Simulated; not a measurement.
# Mg2Tl4, r2SCAN: a self-consistent calculation at fixed positions

Program: an electronic-structure code (development build), plane waves with its own PAW datasets. The cell is a known structure type with other elements put in, then strained and with its atoms displaced. It was generated, and needn't be a real material.

## Input

Lengths are in Å, energies in eV and positions fractional. Keys for the starting density, mixing and convergence are left out.

```yaml
crystal:
  lattice:
    - [4.942688, 0.039019, 0.042887]
    - [-2.437552, 4.208092, 0.034465]
    - [0.068948, 0.103786, 8.065145]
  atoms:
    - { symbol: Mg, position: [0.991792, 0.006328, 0.254902] }
    - { symbol: Mg, position: [0.998562, 0.003399, 0.746219] }
    - { symbol: Tl, position: [0.344529, 0.678899, 0.438388] }
    - { symbol: Tl, position: [0.682806, 0.339388, 0.950639] }
    - { symbol: Tl, position: [0.338178, 0.676451, 0.045588] }
    - { symbol: Tl, position: [0.672679, 0.337524, 0.549225] }
kpoints:
  mp_grid: { grid: [4, 4, 3], shift: [0.5, 0.0, 0.5] }
magnetization:
  spin_polarized: false
scf:
  occupations: { method: cold, width: 0.1853 }
  lower_state_search: "off"
hamiltonian:
  pseudopotentials: { kind: paw }
  xc: r2scan
basis:
  ecutwfc: 500
```

## Result

- Free energy: -49686.0452 eV per cell, -8281.0075 eV per atom (its zero depends on the PAW datasets)
- Energy extrapolated to zero smearing: -49686.0477 eV per cell
- Valence electrons: 72
- k-points at the start of the run: 24
- Spin: not polarised

Electrons near each atom are the smooth valence density's integral over a sphere (radii in Å: Mg 1.40, Tl 1.40). The spheres may overlap, only waves up to 11 Å⁻¹ are summed, and the values aren't ionic charges.

| Atom | Electrons |
|---|---|
| Mg 1 | 8.67 |
| Mg 2 | 8.66 |
| Tl 3 | 11.36 |
| Tl 4 | 11.36 |
| Tl 5 | 11.36 |
| Tl 6 | 11.35 |

Long-wave Fourier components of the smooth valence density, as its integral over the cell times exp(-iG·r), in electrons:

| h k l | d, Å | Re | Im |
|---|---|---|---|
| 0 0 1 | 8.062 | -0.13 | -0.59 |
| 1 0 0 | 4.295 | -2.24 | 1.60 |
| 1 -1 0 | 4.237 | -3.42 | 1.17 |
| 0 1 0 | 4.226 | -1.88 | 0.42 |
| 0 0 2 | 4.031 | 12.8 | 1.54 |
| 1 0 1 | 3.835 | -9.08 | 0.61 |
| 0 1 1 | 3.784 | 8.61 | -0.01 |
| 1 -1 1 | 3.753 | 8.57 | 0.49 |
| 1 -1 -1 | 3.749 | -10.7 | 0.18 |
| 1 0 -1 | 3.748 | 9.24 | -1.01 |
| 0 1 -1 | 3.704 | -9.93 | 0.53 |
| 1 0 2 | 2.981 | -24.0 | 0.24 |
| 0 1 2 | 2.955 | -25.4 | 0.16 |
| 1 -1 2 | 2.923 | -26.1 | -1.70 |

This state isn't known to be the ground state.
